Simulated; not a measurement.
# Bi2As2O8, PBE: a self-consistent calculation at fixed positions

Program: an electronic-structure code (development build), plane waves with its own PAW datasets. The cell is a slab in vacuum. It was generated, and needn't be a real material.

## Input

Lengths are in Å, energies in eV and positions fractional. Keys for the starting density, mixing and convergence are left out.

```yaml
crystal:
  lattice:
    - [6.583522, 0.0, 0.0]
    - [1.637204, -4.699225, 0.0]
    - [0.0, 0.0, 20.40570415]
  atoms:
    - { symbol: Bi, position: [0.050482, 0.468076, 0.41772126] }
    - { symbol: Bi, position: [0.74717, 0.623034, 0.58344981] }
    - { symbol: As, position: [0.172544, 0.906123, 0.5286394] }
    - { symbol: As, position: [0.613878, 0.156602, 0.47086526] }
    - { symbol: O, position: [0.099302, 0.169794, 0.57585939] }
    - { symbol: O, position: [0.533166, 0.063328, 0.53180225] }
    - { symbol: O, position: [0.019554, 0.755235, 0.50899979] }
    - { symbol: O, position: [0.403565, 0.440452, 0.43646801] }
    - { symbol: O, position: [0.713234, 0.931174, 0.41655019] }
    - { symbol: O, position: [0.243937, 0.038853, 0.46115749] }
    - { symbol: O, position: [0.809636, 0.289623, 0.48910556] }
    - { symbol: O, position: [0.37792, 0.666981, 0.55845576] }
kpoints:
  mp_grid: { grid: [3, 4, 1], shift: [0.0, 0.0, 0.0] }
magnetization:
  spin_polarized: false
scf:
  occupations: { method: fermi_dirac, width: 0.0454 }
  lower_state_search: "off"
hamiltonian:
  pseudopotentials: { kind: paw }
  xc: pbe
efield:
  axis: 3
  dipole_correction: true
basis:
  ecutwfc: 420
```

## Result

- Free energy: -39032.2999 eV per cell, -3252.6917 eV per atom (its zero depends on the PAW datasets)
- Energy extrapolated to zero smearing: -39032.2999 eV per cell
- Valence electrons: 108
- k-points at the start of the run: 7
- Spin: not polarised

Electrons near each atom are the smooth valence density's integral over a sphere (radii in Å: Bi 1.40, As 1.40, O 0.95). The spheres may overlap, only waves up to 11 Å⁻¹ are summed, and the values aren't ionic charges.

| Atom | Electrons |
|---|---|
| Bi 1 | 12.50 |
| Bi 2 | 12.40 |
| As 3 | 18.72 |
| As 4 | 18.16 |
| O 5 | 5.87 |
| O 6 | 6.04 |
| O 7 | 6.07 |
| O 8 | 5.68 |
| O 9 | 5.89 |
| O 10 | 5.81 |
| O 11 | 5.78 |
| O 12 | 5.85 |

Long-wave Fourier components of the smooth valence density, as its integral over the cell times exp(-iG·r), in electrons:

| h k l | d, Å | Re | Im |
|---|---|---|---|
| 0 0 1 | 20.406 | -99.9 | -0.75 |
| 0 0 2 | 10.203 | 78.0 | 1.22 |
| 0 0 3 | 6.802 | -49.0 | -1.22 |
| 1 0 0 | 6.217 | 4.33 | 0.31 |
| 1 0 1 | 5.947 | -4.08 | -0.09 |
| 1 0 -1 | 5.947 | -2.46 | 1.11 |
| 1 0 2 | 5.309 | 1.12 | -2.09 |
| 1 0 -2 | 5.309 | 0.08 | -2.92 |
| 0 0 4 | 5.101 | 20.7 | 0.73 |
| 0 1 0 | 4.699 | 7.34 | -0.99 |
| 1 0 3 | 4.589 | 3.77 | 5.44 |
| 1 0 -3 | 4.589 | 1.03 | 3.62 |
| 0 1 1 | 4.579 | -16.2 | 2.96 |
| 0 1 -1 | 4.579 | -1.46 | 0.07 |

This state isn't known to be the ground state.
